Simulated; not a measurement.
# Bi2Pd4O8Li2, r2SCAN: a self-consistent calculation at fixed positions

Program: an electronic-structure code (development build), plane waves with its own PAW datasets. The cell is strained, with displaced atoms. It was generated, and needn't be a real material.

## Input

Lengths are in Å, energies in eV and positions fractional. Keys for the starting density, mixing and convergence are left out.

```yaml
crystal:
  lattice:
    - [6.924849, -0.000951, 0.031568]
    - [-0.000951, 6.907932, 0.013634]
    - [0.019896, 0.008593, 4.353987]
  atoms:
    - { symbol: Bi, position: [0.2532, 0.2488, 0.501215] }
    - { symbol: Bi, position: [0.752811, 0.74927, 0.505318] }
    - { symbol: Pd, position: [0.001774, 0.00139, 0.997311] }
    - { symbol: Pd, position: [0.500407, 0.996607, 0.993479] }
    - { symbol: Pd, position: [0.497798, 0.497358, 0.998111] }
    - { symbol: Pd, position: [0.002303, 0.5002, 0.998138] }
    - { symbol: O, position: [0.246989, 0.979546, 0.232378] }
    - { symbol: O, position: [0.519977, 0.243739, 0.234067] }
    - { symbol: O, position: [0.248463, 0.519243, 0.248366] }
    - { symbol: O, position: [0.977819, 0.245809, 0.240059] }
    - { symbol: O, position: [0.749112, 0.017854, 0.758417] }
    - { symbol: O, position: [0.029227, 0.749976, 0.76071] }
    - { symbol: O, position: [0.746279, 0.482977, 0.76929] }
    - { symbol: O, position: [0.473501, 0.750853, 0.767636] }
    - { symbol: Li, position: [0.751601, 0.253124, 0.499416] }
    - { symbol: Li, position: [0.251594, 0.757831, 0.50562] }
kpoints:
  mp_grid: { grid: [3, 3, 4], shift: [0.0, 0.5, 0.5] }
magnetization:
  spin_polarized: false
scf:
  occupations: { method: cold, width: 0.0701 }
  lower_state_search: "off"
hamiltonian:
  pseudopotentials: { kind: paw }
  xc: r2scan
basis:
  ecutwfc: 500
```

## Result

- Free energy: -57721.4326 eV per cell, -3607.5895 eV per atom (its zero depends on the PAW datasets)
- Energy extrapolated to zero smearing: -57721.4326 eV per cell
- Valence electrons: 156
- k-points at the start of the run: 18
- Spin: not polarised

Electrons near each atom are the smooth valence density's integral over a sphere (radii in Å: Bi 1.40, Pd 1.40, O 0.95, Li 1.40). The spheres may overlap, only waves up to 11 Å⁻¹ are summed, and the values aren't ionic charges.

| Atom | Electrons |
|---|---|
| Bi 1 | 12.86 |
| Bi 2 | 12.86 |
| Pd 3 | 17.61 |
| Pd 4 | 17.67 |
| Pd 5 | 17.61 |
| Pd 6 | 17.53 |
| O 7 | 5.72 |
| O 8 | 5.72 |
| O 9 | 5.71 |
| O 10 | 5.71 |
| O 11 | 5.72 |
| O 12 | 5.71 |
| O 13 | 5.73 |
| O 14 | 5.72 |
| Li 15 | 3.63 |
| Li 16 | 3.83 |

Long-wave Fourier components of the smooth valence density, as its integral over the cell times exp(-iG·r), in electrons:

| h k l | d, Å | Re | Im |
|---|---|---|---|
| 1 0 0 | 6.925 | -0.05 | -1.10 |
| 0 1 0 | 6.908 | 0.52 | 0.13 |
| 1 -1 0 | 4.891 | 11.9 | -0.18 |
| 1 1 0 | 4.890 | -11.8 | 0.27 |
| 0 0 1 | 4.354 | 35.0 | 1.65 |
| 1 0 1 | 3.701 | -17.0 | -0.87 |
| 0 1 1 | 3.690 | -17.5 | 0.24 |
| 0 1 -1 | 3.677 | 17.6 | -0.19 |
| 1 0 -1 | 3.671 | 16.2 | 0.35 |
| 2 0 0 | 3.462 | 28.0 | -0.20 |
| 0 2 0 | 3.454 | 28.4 | 0.19 |
| 1 1 1 | 3.267 | 13.4 | -1.02 |
| 1 -1 1 | 3.258 | -13.3 | -0.03 |
| 1 -1 -1 | 3.246 | -13.3 | 0.33 |

This state isn't known to be the ground state.
